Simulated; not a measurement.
# W2Hg2O8, PBE: a self-consistent calculation at fixed positions

Program: an electronic-structure code (development build), plane waves with its own PAW datasets. The cell matches entry 2012578 of the Crystallography Open Database, at 1.011 times its volume per atom.

## Input

Lengths are in Å, energies in eV and positions fractional. Keys for the starting density, mixing and convergence are left out.

```yaml
crystal:
  lattice:
    - [0.0, 6.030356, 0.0]
    - [5.710778, -3.015178, 0.0]
    - [2.034794, 0.0, -4.747076]
  atoms:
    - { symbol: W, position: [0.1868, 1.0, 0.75] }
    - { symbol: W, position: [0.8132, 0.0, 0.25] }
    - { symbol: Hg, position: [0.5, 0.5, 0.0] }
    - { symbol: Hg, position: [0.0, 0.5, 0.5] }
    - { symbol: O, position: [0.1884, 0.1932, 0.9709] }
    - { symbol: O, position: [0.9952, 0.8068, 0.5291] }
    - { symbol: O, position: [0.8116, 0.8068, 0.0291] }
    - { symbol: O, position: [0.0048, 0.1932, 0.4709] }
    - { symbol: O, position: [0.4811, 0.2302, 0.5277] }
    - { symbol: O, position: [0.2509, 0.7698, 0.9723] }
    - { symbol: O, position: [0.5189, 0.7698, 0.4723] }
    - { symbol: O, position: [0.7491, 0.2302, 0.0277] }
kpoints:
  mp_grid: { grid: [4, 4, 4], shift: [0.0, 0.0, 0.5] }
magnetization:
  spin_polarized: false
scf:
  occupations: { method: fermi_dirac }
  lower_state_search: "off"
hamiltonian:
  pseudopotentials: { kind: paw }
  xc: pbe
basis:
  ecutwfc: 420
```

## Result

- Free energy: -52934.7838 eV per cell, -4411.2320 eV per atom (its zero depends on the PAW datasets)
- Energy extrapolated to zero smearing: -52934.7838 eV per cell
- Valence electrons: 116
- k-points at the start of the run: 20
- Spin: not polarised

Electrons near each atom are the smooth valence density's integral over a sphere (radii in Å: W 1.40, Hg 1.40, O 0.95). The spheres may overlap, only waves up to 11 Å⁻¹ are summed, and the values aren't ionic charges.

| Atom | Electrons |
|---|---|
| W 1 | 13.73 |
| W 2 | 13.73 |
| Hg 3 | 18.57 |
| Hg 4 | 18.57 |
| O 5 | 5.76 |
| O 6 | 5.76 |
| O 7 | 5.76 |
| O 8 | 5.76 |
| O 9 | 5.75 |
| O 10 | 5.75 |
| O 11 | 5.75 |
| O 12 | 5.75 |

Long-wave Fourier components of the smooth valence density, as its integral over the cell times exp(-iG·r), in electrons:

| h k l | d, Å | Re | Im |
|---|---|---|---|
| 0 1 0 | 5.249 | -1.57 | 0.00 |
| 1 0 0 | 5.229 | 12.4 | 0.00 |
| 1 -1 0 | 5.229 | 12.4 | 0.00 |
| 1 0 1 | 3.918 | -5.65 | 0.00 |
| 1 -1 -1 | 3.918 | 5.65 | 0.00 |
| 1 0 -1 | 3.215 | -40.2 | 0.00 |
| 1 -1 1 | 3.215 | 40.2 | 0.00 |
| 1 -2 -1 | 3.070 | -38.7 | 0.00 |
| 1 1 1 | 3.070 | 38.7 | 0.00 |
| 1 1 0 | 3.027 | 8.54 | 0.00 |
| 1 -2 0 | 3.027 | 8.54 | 0.00 |
| 2 -1 0 | 3.015 | -29.9 | 0.00 |
| 0 2 0 | 2.624 | 6.44 | 0.00 |
| 2 0 0 | 2.615 | 15.5 | 0.00 |

This state isn't known to be the ground state.
